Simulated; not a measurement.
# Sn2La6, PBE: a self-consistent calculation at fixed positions

Program: an electronic-structure code (development build), plane waves with its own PAW datasets. The cell is a known structure type with other elements put in, at an estimated volume. It was generated, and needn't be a real material.

## Input

Lengths are in Å, energies in eV and positions fractional. Keys for the starting density, mixing and convergence are left out.

```yaml
crystal:
  lattice:
    - [6.529416, 0.0, 0.0]
    - [0.0, 6.529416, 0.0]
    - [0.0, 0.0, 6.529416]
  atoms:
    - { symbol: Sn, position: [0.0, 0.0, 0.0] }
    - { symbol: Sn, position: [0.5, 0.5, 0.5] }
    - { symbol: La, position: [0.25, 0.0, 0.5] }
    - { symbol: La, position: [0.5, 0.75, 0.0] }
    - { symbol: La, position: [0.75, 0.0, 0.5] }
    - { symbol: La, position: [0.5, 0.25, 0.0] }
    - { symbol: La, position: [0.0, 0.5, 0.75] }
    - { symbol: La, position: [0.0, 0.5, 0.25] }
kpoints:
  mp_grid: { grid: [3, 3, 3], shift: [0.5, 0.5, 0.5] }
magnetization:
  spin_polarized: false
scf:
  occupations: { method: fermi_dirac }
  lower_state_search: "off"
hamiltonian:
  pseudopotentials: { kind: paw }
  xc: pbe
basis:
  ecutwfc: 420
```

## Result

- Free energy: -49552.1831 eV per cell, -6194.0229 eV per atom (its zero depends on the PAW datasets)
- Energy extrapolated to zero smearing: -49551.9570 eV per cell
- Valence electrons: 94
- k-points at the start of the run: 4
- Spin: not polarised

Electrons near each atom are the smooth valence density's integral over a sphere (radii in Å: Sn 1.40, La 1.40). The spheres may overlap, only waves up to 11 Å⁻¹ are summed, and the values aren't ionic charges.

| Atom | Electrons |
|---|---|
| Sn 1 | 12.21 |
| Sn 2 | 12.21 |
| La 3 | 8.27 |
| La 4 | 8.27 |
| La 5 | 8.27 |
| La 6 | 8.27 |
| La 7 | 8.27 |
| La 8 | 8.27 |

Long-wave Fourier components of the smooth valence density, as the integral over the cell of the density times exp(-iG·r), in electrons:

| h k l | d, Å | Re | Im |
|---|---|---|---|
| 0 1 1 | 4.617 | 8.03 | 0.00 |
| 0 1 -1 | 4.617 | 8.03 | 0.00 |
| 1 0 1 | 4.617 | 8.03 | 0.00 |
| 1 0 -1 | 4.617 | 8.03 | 0.00 |
| 1 1 0 | 4.617 | 8.03 | 0.00 |
| 1 -1 0 | 4.617 | 8.03 | 0.00 |
| 0 0 2 | 3.265 | 27.1 | 0.00 |
| 0 2 0 | 3.265 | 27.1 | 0.00 |
| 2 0 0 | 3.265 | 27.1 | 0.00 |
| 0 1 2 | 2.920 | 15.0 | 0.00 |
| 0 1 -2 | 2.920 | 15.0 | 0.00 |
| 0 2 1 | 2.920 | -15.0 | 0.00 |
| 0 2 -1 | 2.920 | -15.0 | 0.00 |
| 1 0 2 | 2.920 | -15.0 | 0.00 |

This state isn't known to be the ground state.
